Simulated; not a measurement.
# BO2H2, PBE: a self-consistent calculation at fixed positions

Program: an electronic-structure code (development build), plane waves with its own PAW datasets. The cell is a known structure type with other elements put in, then strained and with its atoms displaced. It was generated, and needn't be a real material.

## Input

Lengths are in Å, energies in eV and positions fractional. Keys for the starting density, mixing and convergence are left out.

```yaml
crystal:
  lattice:
    - [3.019843, 0.029002, -0.001983]
    - [-1.484805, 2.586814, -0.026386]
    - [-0.002989, -0.047646, 4.536449]
  atoms:
    - { symbol: B, position: [0.996916, 0.991745, 0.998533] }
    - { symbol: O, position: [0.337003, 0.662355, 0.77592] }
    - { symbol: O, position: [0.668828, 0.338332, 0.222677] }
    - { symbol: H, position: [0.349772, 0.628713, 0.582188] }
    - { symbol: H, position: [0.645914, 0.362731, 0.422854] }
kpoints:
  mp_grid: { grid: [7, 7, 4], shift: [0.0, 0.5, 0.0] }
magnetization:
  spin_polarized: false
scf:
  occupations: { method: fermi_dirac }
  lower_state_search: "off"
hamiltonian:
  pseudopotentials: { kind: paw }
  xc: pbe
basis:
  ecutwfc: 420
```

## Result

- Free energy: -1317.4234 eV per cell, -263.4847 eV per atom (its zero depends on the PAW datasets)
- Energy extrapolated to zero smearing: -1317.3933 eV per cell
- Valence electrons: 17
- k-points at the start of the run: 99
- Spin: not polarised

Electrons near each atom are the smooth valence density's integral over a sphere (radii in Å: B 1.15, O 0.95, H 0.66). The spheres may overlap, only waves up to 11 Å⁻¹ are summed, and the values aren't ionic charges.

| Atom | Electrons |
|---|---|
| B 1 | 2.18 |
| O 2 | 5.86 |
| O 3 | 5.83 |
| H 4 | 1.30 |
| H 5 | 1.21 |

Long-wave Fourier components of the smooth valence density, as its integral over the cell times exp(-iG·r), in electrons:

| h k l | d, Å | Re | Im |
|---|---|---|---|
| 0 0 1 | 4.536 | 2.45 | 0.05 |
| 1 0 0 | 2.633 | -3.75 | 0.07 |
| 0 1 0 | 2.600 | -3.96 | 0.03 |
| 1 -1 0 | 2.590 | -3.08 | 0.05 |
| 1 0 -1 | 2.289 | -5.96 | 0.16 |
| 0 1 -1 | 2.277 | 6.67 | 0.01 |
| 0 0 2 | 2.268 | -5.82 | -0.06 |
| 1 0 1 | 2.266 | 6.72 | -0.07 |
| 1 -1 1 | 2.258 | -6.30 | 0.07 |
| 1 -1 -1 | 2.240 | 6.62 | -0.13 |
| 0 1 1 | 2.236 | -5.71 | 0.01 |
| 1 0 -2 | 1.728 | 1.37 | -0.02 |
| 0 1 -2 | 1.727 | 3.31 | -0.08 |
| 1 -1 2 | 1.714 | 1.35 | -0.03 |

This state isn't known to be the ground state.
